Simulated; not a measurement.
# K2Sm2S4, PBE: a self-consistent calculation at fixed positions

Program: an electronic-structure code (development build), plane waves with its own PAW datasets. The cell is strained, with displaced atoms. It was generated, and needn't be a real material.

## Input

Lengths are in Å, energies in eV and positions fractional. Keys for the starting density, mixing and convergence are left out.

```yaml
crystal:
  lattice:
    - [6.269545, 3.642426, -0.12402]
    - [-2.088382, 3.639886, -0.023957]
    - [-0.089389, -2.527218, 7.662712]
  atoms:
    - { symbol: K, position: [0.000473, 0.01102, 0.996055] }
    - { symbol: K, position: [0.502955, 0.519221, 0.993892] }
    - { symbol: Sm, position: [0.251685, 0.791007, 0.528657] }
    - { symbol: Sm, position: [0.753646, 0.265346, 0.513965] }
    - { symbol: S, position: [0.117563, 0.347232, 0.700097] }
    - { symbol: S, position: [0.626122, 0.859654, 0.72266] }
    - { symbol: S, position: [0.399577, 0.094763, 0.302481] }
    - { symbol: S, position: [0.890255, 0.635957, 0.299181] }
kpoints:
  mp_grid: { grid: [3, 5, 3], shift: [0.5, 0.5, 0.0] }
magnetization:
  spin_polarized: false
scf:
  occupations: { method: fermi_dirac }
  lower_state_search: "off"
hamiltonian:
  pseudopotentials: { kind: paw }
  xc: pbe
basis:
  ecutwfc: 420
```

## Result

- Free energy: -23177.8488 eV per cell, -2897.2311 eV per atom (its zero depends on the PAW datasets)
- Energy extrapolated to zero smearing: -23177.0467 eV per cell
- Valence electrons: 74
- k-points at the start of the run: 23
- Spin: not polarised

Electrons near each atom are the smooth valence density's integral over a sphere (radii in Å: K 1.40, Sm 1.40, S 1.32). The spheres may overlap, only waves up to 11 Å⁻¹ are summed, and the values aren't ionic charges.

| Atom | Electrons |
|---|---|
| K 1 | 7.83 |
| K 2 | 7.84 |
| Sm 3 | 13.62 |
| Sm 4 | 13.59 |
| S 5 | 5.39 |
| S 6 | 5.32 |
| S 7 | 5.27 |
| S 8 | 5.27 |

Long-wave Fourier components of the smooth valence density, as its integral over the cell times exp(-iG·r), in electrons:

| h k l | d, Å | Re | Im |
|---|---|---|---|
| 0 0 1 | 7.626 | -18.1 | 4.39 |
| 1 0 0 | 7.122 | 0.15 | 0.60 |
| 1 0 -1 | 5.777 | -1.67 | 0.30 |
| 1 0 1 | 4.775 | 0.49 | 0.44 |
| 0 1 -1 | 4.057 | -1.55 | 1.04 |
| 0 1 0 | 4.034 | 2.71 | 0.60 |
| 0 0 2 | 3.813 | 19.6 | -3.77 |
| 1 0 -2 | 3.662 | 2.84 | 1.00 |
| 1 1 -1 | 3.609 | -6.10 | -0.10 |
| 1 -1 0 | 3.583 | -8.54 | -2.03 |
| 2 0 0 | 3.561 | -6.29 | 0.16 |
| 2 0 -1 | 3.489 | 17.6 | 2.27 |
| 1 -1 1 | 3.447 | 18.4 | 4.20 |
| 1 1 0 | 3.442 | 17.2 | -5.56 |

This state isn't known to be the ground state.
